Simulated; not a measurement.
# Ag2AsKO4, LDA: a self-consistent calculation at fixed positions

Program: an electronic-structure code (development build), plane waves with its own PAW datasets. The cell is strained, with displaced atoms. It was generated, and needn't be a real material.

## Input

Lengths are in Å, energies in eV and positions fractional. Keys for the starting density, mixing and convergence are left out.

```yaml
crystal:
  lattice:
    - [-2.918889, 2.936715, 3.528535]
    - [2.930635, -2.918644, 3.523262]
    - [2.922276, 2.922031, -3.513471]
  atoms:
    - { symbol: Ag, position: [0.223111, 0.708824, 0.427341] }
    - { symbol: Ag, position: [0.745776, 0.205326, 0.440111] }
    - { symbol: As, position: [0.048835, 0.059418, 0.038809] }
    - { symbol: K, position: [0.488658, 0.519266, 0.01572] }
    - { symbol: O, position: [0.02626, 0.680607, 0.012188] }
    - { symbol: O, position: [0.301885, 0.283767, 0.336675] }
    - { symbol: O, position: [0.757199, 0.065709, 0.017858] }
    - { symbol: O, position: [0.97124, 0.003629, 0.661172] }
kpoints:
  mp_grid: { grid: [4, 4, 4], shift: [0.0, 0.0, 0.5] }
magnetization:
  spin_polarized: false
scf:
  occupations: { method: fermi_dirac }
  lower_state_search: "off"
hamiltonian:
  pseudopotentials: { kind: paw }
  xc: lda
basis:
  ecutwfc: 420
```

## Result

- Free energy: -23400.3751 eV per cell, -2925.0469 eV per atom (its zero depends on the PAW datasets)
- Energy extrapolated to zero smearing: -23400.3732 eV per cell
- Valence electrons: 86
- k-points at the start of the run: 32
- Spin: not polarised

Electrons near each atom are the smooth valence density's integral over a sphere (radii in Å: Ag 1.40, As 1.40, K 1.40, O 0.95). The spheres may overlap, only waves up to 11 Å⁻¹ are summed, and the values aren't ionic charges.

| Atom | Electrons |
|---|---|
| Ag 1 | 18.13 |
| Ag 2 | 18.09 |
| As 3 | 18.07 |
| K 4 | 7.87 |
| O 5 | 5.59 |
| O 6 | 6.27 |
| O 7 | 5.92 |
| O 8 | 5.65 |

Long-wave Fourier components of the smooth valence density, as its integral over the cell times exp(-iG·r), in electrons:

| h k l | d, Å | Re | Im |
|---|---|---|---|
| 1 0 0 | 4.518 | 16.1 | -3.44 |
| 0 1 0 | 4.511 | 11.7 | -6.05 |
| 1 0 -1 | 4.496 | 12.7 | -0.54 |
| 0 1 -1 | 4.495 | 8.17 | -0.80 |
| 0 0 1 | 4.143 | -5.11 | -16.6 |
| 1 -1 0 | 4.138 | -6.44 | 8.14 |
| 1 1 -1 | 3.526 | -14.3 | -3.00 |
| 1 -1 1 | 2.929 | 28.8 | 5.31 |
| 1 -1 -1 | 2.926 | 26.9 | -9.37 |
| 1 1 0 | 2.693 | 34.4 | 12.8 |
| 2 0 -1 | 2.686 | 33.8 | -16.6 |
| 0 2 -1 | 2.682 | 34.3 | -15.8 |
| 1 1 -2 | 2.677 | 34.6 | 1.85 |
| 1 0 1 | 2.462 | 0.36 | 3.21 |

This state isn't known to be the ground state.
